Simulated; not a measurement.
# ZnS2, r2SCAN: a self-consistent calculation at fixed positions

Program: an electronic-structure code (development build), plane waves with its own PAW datasets. The cell is a crystal's, with a point defect. It was generated, and needn't be a real material.

## Input

Lengths are in Å, energies in eV and positions fractional. Keys for the starting density, mixing and convergence are left out.

```yaml
crystal:
  lattice:
    - [-2.57873, -0.007035, 2.648647]
    - [2.529719, 0.098778, 2.599636]
    - [0.105813, 5.15198, 0.091744]
  atoms:
    - { symbol: Zn, position: [0.009382, 0.999111, 0.00148] }
    - { symbol: S, position: [0.049391, 0.996751, 0.480891] }
    - { symbol: S, position: [0.498313, 0.4489, 0.000269] }
kpoints:
  mp_grid: { grid: [5, 5, 4], shift: [0.0, 0.0, 0.0] }
magnetization:
  spin_polarized: false
scf:
  occupations: { method: fermi_dirac }
  lower_state_search: "off"
hamiltonian:
  pseudopotentials: { kind: paw }
  xc: r2scan
basis:
  ecutwfc: 500
```

## Result

- Free energy: -5136.1309 eV per cell, -1712.0436 eV per atom (its zero depends on the PAW datasets)
- Energy extrapolated to zero smearing: -5136.0735 eV per cell
- Valence electrons: 24
- k-points at the start of the run: 51
- Spin: not polarised

Electrons near each atom are the smooth valence density's integral over a sphere (radii in Å: Zn 1.40, S 1.32). The spheres may overlap, only waves up to 11 Å⁻¹ are summed, and the values aren't ionic charges.

| Atom | Electrons |
|---|---|
| Zn 1 | 11.06 |
| S 2 | 4.90 |
| S 3 | 5.14 |

Long-wave Fourier components of the smooth valence density, as the integral over the cell of the density times exp(-iG·r), in electrons:

| h k l | d, Å | Re | Im |
|---|---|---|---|
| 0 0 1 | 5.146 | 10.3 | -0.65 |
| 1 0 0 | 3.695 | 8.94 | -1.62 |
| 0 1 0 | 3.622 | 9.22 | -0.98 |
| 0 1 1 | 3.041 | 3.44 | -1.27 |
| 1 0 -1 | 3.009 | 3.50 | 0.61 |
| 1 0 1 | 2.995 | 3.33 | -0.16 |
| 0 1 -1 | 2.889 | 3.60 | -0.43 |
| 1 1 0 | 2.623 | 11.4 | -0.35 |
| 0 0 2 | 2.573 | 11.3 | 0.27 |
| 1 -1 0 | 2.552 | 11.0 | -1.61 |
| 1 1 1 | 2.371 | 7.22 | 0.23 |
| 1 -1 -1 | 2.325 | 7.26 | -0.19 |
| 1 1 -1 | 2.303 | 7.19 | 0.67 |
| 1 -1 1 | 2.249 | 6.98 | -0.66 |

This state isn't known to be the ground state.
